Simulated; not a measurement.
# Y8C8I8, PBE: a self-consistent calculation at fixed positions

Program: an electronic-structure code (development build), plane waves with its own PAW datasets. The cell is disordered. It was generated, and needn't be a real material.

## Input

Lengths are in Å, energies in eV and positions fractional. Keys for the starting density, mixing and convergence are left out.

```yaml
crystal:
  lattice:
    - [8.61759, -1.279296, -0.512486]
    - [-1.124922, 9.347042, -0.322722]
    - [-0.335829, 0.067451, 7.700538]
  atoms:
    - { symbol: "Y", position: [0.744355, 0.208198, 0.903243] }
    - { symbol: "Y", position: [0.078803, 0.064047, 0.870041] }
    - { symbol: "Y", position: [0.393616, 0.086373, 0.208922] }
    - { symbol: "Y", position: [0.775615, 0.648721, 0.639676] }
    - { symbol: "Y", position: [0.758305, 0.355818, 0.335571] }
    - { symbol: "Y", position: [0.789607, 0.846497, 0.115754] }
    - { symbol: "Y", position: [0.10139, 0.889852, 0.465961] }
    - { symbol: "Y", position: [0.704942, 0.98989, 0.512831] }
    - { symbol: C, position: [0.565504, 0.365802, 0.668413] }
    - { symbol: C, position: [0.030649, 0.108024, 0.221874] }
    - { symbol: C, position: [0.385194, 0.451383, 0.111228] }
    - { symbol: C, position: [0.042766, 0.333985, 0.203103] }
    - { symbol: C, position: [0.975384, 0.44958, 0.748718] }
    - { symbol: C, position: [0.343049, 0.273063, 0.52278] }
    - { symbol: C, position: [0.071233, 0.490851, 0.011389] }
    - { symbol: C, position: [0.407154, 0.213023, 0.878682] }
    - { symbol: I, position: [0.222738, 0.736685, 0.148916] }
    - { symbol: I, position: [0.497991, 0.661502, 0.331649] }
    - { symbol: I, position: [0.20815, 0.576114, 0.504741] }
    - { symbol: I, position: [0.415308, 0.969923, 0.749961] }
    - { symbol: I, position: [0.045772, 0.233291, 0.51313] }
    - { symbol: I, position: [0.646637, 0.505553, 0.9891] }
    - { symbol: I, position: [0.258516, 0.401136, 0.802118] }
    - { symbol: I, position: [0.442458, 0.698886, 0.905172] }
kpoints:
  mp_grid: { grid: [2, 2, 3], shift: [0.5, 0.0, 0.0] }
magnetization:
  spin_polarized: false
scf:
  occupations: { method: fermi_dirac }
  lower_state_search: "off"
hamiltonian:
  pseudopotentials: { kind: paw }
  xc: pbe
basis:
  ecutwfc: 420
```

## Result

- Free energy: -92863.7200 eV per cell, -3869.3217 eV per atom (its zero depends on the PAW datasets)
- Energy extrapolated to zero smearing: -92863.3815 eV per cell
- Valence electrons: 256
- k-points at the start of the run: 6
- Spin: not polarised

Electrons near each atom are the smooth valence density's integral over a sphere (radii in Å: Y 1.40, C 1.06, I 1.40). The spheres may overlap, only waves up to 11 Å⁻¹ are summed, and the values aren't ionic charges.

| Atom | Electrons |
|---|---|
| Y 1 | 8.72 |
| Y 2 | 8.77 |
| Y 3 | 8.71 |
| Y 4 | 8.72 |
| Y 5 | 8.71 |
| Y 6 | 8.75 |
| Y 7 | 8.78 |
| Y 8 | 8.79 |
| C 9 | 3.16 |
| C 10 | 3.25 |
| C 11 | 3.19 |
| C 12 | 3.18 |
| C 13 | 3.19 |
| C 14 | 3.15 |
| C 15 | 3.17 |
| C 16 | 3.27 |
| I 17 | 15.15 |
| I 18 | 15.15 |
| I 19 | 15.15 |
| I 20 | 15.11 |
| I 21 | 15.09 |
| I 22 | 15.15 |
| I 23 | 15.09 |
| I 24 | 15.25 |

Long-wave Fourier components of the smooth valence density, as its integral over the cell times exp(-iG·r), in electrons:

| h k l | d, Å | Re | Im |
|---|---|---|---|
| 0 1 0 | 9.082 | -21.1 | 8.44 |
| 1 0 0 | 8.370 | -19.3 | -29.5 |
| 0 0 1 | 7.658 | 3.36 | 10.5 |
| 1 -1 0 | 7.175 | 1.69 | 31.8 |
| 0 1 -1 | 6.002 | -26.6 | 7.50 |
| 1 0 -1 | 5.995 | -32.6 | 12.4 |
| 0 1 1 | 5.717 | 11.2 | 7.39 |
| 1 1 0 | 5.474 | 18.0 | -24.3 |
| 1 -1 -1 | 5.392 | 6.36 | -18.0 |
| 1 0 1 | 5.359 | -18.8 | -1.28 |
| 1 -1 1 | 5.092 | 1.90 | -9.85 |
| 1 1 -1 | 4.688 | 15.4 | 16.5 |
| 0 2 0 | 4.541 | 0.37 | -13.2 |
| 1 -2 0 | 4.525 | -1.12 | -11.2 |

This state isn't known to be the ground state.
